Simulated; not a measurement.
# AuAlF5, r2SCAN: a self-consistent calculation at fixed positions

Program: an electronic-structure code (development build), plane waves with its own PAW datasets. The cell is a known structure type with other elements put in, at an estimated volume. It was generated, and needn't be a real material.

## Input

Lengths are in Å, energies in eV and positions fractional. Keys for the starting density, mixing and convergence are left out.

```yaml
crystal:
  lattice:
    - [0.0, 0.0, 3.632256]
    - [3.792611, -3.166763, 1.816128]
    - [3.792611, 3.166763, -1.816128]
  atoms:
    - { symbol: Au, position: [0.0, 0.0, 0.0] }
    - { symbol: Al, position: [0.0, 0.5, 0.5] }
    - { symbol: F, position: [0.0, 0.742, 0.742] }
    - { symbol: F, position: [0.0, 0.258, 0.258] }
    - { symbol: F, position: [0.5, 0.5, 0.5] }
    - { symbol: F, position: [0.709, 0.791, 0.209] }
    - { symbol: F, position: [0.291, 0.209, 0.791] }
kpoints:
  mp_grid: { grid: [6, 4, 4], shift: [0.5, 0.5, 0.5] }
magnetization:
  spin_polarized: false
scf:
  occupations: { method: fermi_dirac, width: 0.0127 }
  lower_state_search: "off"
hamiltonian:
  pseudopotentials: { kind: paw }
  xc: r2scan
basis:
  ecutwfc: 500
```

## Result

- Free energy: -17755.1285 eV per cell, -2536.4469 eV per atom (its zero depends on the PAW datasets)
- Energy extrapolated to zero smearing: -17755.1275 eV per cell
- Valence electrons: 57
- k-points at the start of the run: 30
- Spin: not polarised

Electrons near each atom are the smooth valence density's integral over a sphere (radii in Å: Au 1.40, Al 1.40, F 0.96). The spheres may overlap, only waves up to 11 Å⁻¹ are summed, and the values aren't ionic charges.

| Atom | Electrons |
|---|---|
| Au 1 | 17.92 |
| Al 2 | 4.18 |
| F 3 | 6.82 |
| F 4 | 6.82 |
| F 5 | 6.84 |
| F 6 | 6.78 |
| F 7 | 6.78 |

Long-wave Fourier components of the smooth valence density, as its integral over the cell times exp(-iG·r), in electrons:

| h k l | d, Å | Re | Im |
|---|---|---|---|
| 0 0 1 | 4.862 | 10.3 | 0.00 |
| 0 1 0 | 4.862 | 10.3 | 0.00 |
| 0 1 1 | 3.793 | 20.6 | 0.00 |
| 1 0 -1 | 3.276 | 5.68 | 0.00 |
| 1 1 0 | 3.276 | 5.68 | 0.00 |
| 0 1 -1 | 3.167 | 19.6 | 0.00 |
| 1 0 0 | 3.151 | 15.3 | 0.00 |
| 1 1 -1 | 3.151 | 15.3 | 0.00 |
| 0 0 2 | 2.431 | -3.56 | 0.00 |
| 0 2 0 | 2.431 | -3.56 | 0.00 |
| 1 0 -2 | 2.424 | -7.19 | 0.00 |
| 1 1 1 | 2.424 | -7.19 | 0.00 |
| 1 2 0 | 2.424 | -7.19 | 0.00 |
| 1 -1 -1 | 2.424 | -7.19 | 0.00 |

This state isn't known to be the ground state.
